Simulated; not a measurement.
# KTmS2, revPBE: a self-consistent calculation at fixed positions

Program: an electronic-structure code (development build), plane waves with its own PAW datasets. The cell matches entry 2020015 of the Crystallography Open Database, at 1.038 times its volume per atom.

## Input

Lengths are in Å, energies in eV and positions fractional. Keys for the starting density, mixing and convergence are left out.

```yaml
crystal:
  lattice:
    - [2.01324328, 1.16234533, 7.37258893]
    - [-2.01324328, 1.16234533, 7.37258893]
    - [0.0, -2.32469066, 7.37258893]
  atoms:
    - { symbol: K, position: [0.0, 0.0, 0.0] }
    - { symbol: Tm, position: [0.5, 0.5, 0.5] }
    - { symbol: S, position: [0.23376, 0.23376, 0.23376] }
    - { symbol: S, position: [0.76624, 0.76624, 0.76624] }
kpoints:
  mp_grid: { grid: [5, 5, 5], shift: [0.5, 0.5, 0.5] }
magnetization:
  spin_polarized: false
scf:
  occupations: { method: fermi_dirac }
  lower_state_search: "off"
hamiltonian:
  pseudopotentials: { kind: paw }
  xc: revpbe
basis:
  ecutwfc: 420
```

## Result

- Free energy: -16276.3609 eV per cell, -4069.0902 eV per atom (its zero depends on the PAW datasets)
- Energy extrapolated to zero smearing: -16276.1512 eV per cell
- Valence electrons: 44
- k-points at the start of the run: 19
- Spin: not polarised

Electrons near each atom are the smooth valence density's integral over a sphere (radii in Å: K 1.40, Tm 1.40, S 1.32). The spheres may overlap, only waves up to 11 Å⁻¹ are summed, and the values aren't ionic charges.

| Atom | Electrons |
|---|---|
| K 1 | 7.88 |
| Tm 2 | 20.78 |
| S 3 | 5.35 |
| S 4 | 5.35 |

Long-wave Fourier components of the smooth valence density, as its integral over the cell times exp(-iG·r), in electrons:

| h k l | d, Å | Re | Im |
|---|---|---|---|
| 1 1 1 | 7.373 | -16.5 | 0.00 |
| 2 2 2 | 3.686 | 17.4 | 0.00 |
| 0 1 0 | 3.445 | -10.5 | 0.00 |
| 1 0 0 | 3.445 | -10.5 | 0.00 |
| 0 0 1 | 3.445 | -10.5 | 0.00 |
| 0 1 1 | 3.326 | 15.9 | 0.00 |
| 1 0 1 | 3.326 | 15.9 | 0.00 |
| 1 1 0 | 3.326 | 15.9 | 0.00 |
| 1 1 2 | 2.950 | 25.3 | 0.00 |
| 2 1 1 | 2.950 | 25.3 | 0.00 |
| 1 2 1 | 2.950 | 25.3 | 0.00 |
| 1 2 2 | 2.739 | -8.06 | 0.00 |
| 2 1 2 | 2.739 | -8.06 | 0.00 |
| 2 2 1 | 2.739 | -8.06 | 0.00 |

This state isn't known to be the ground state.
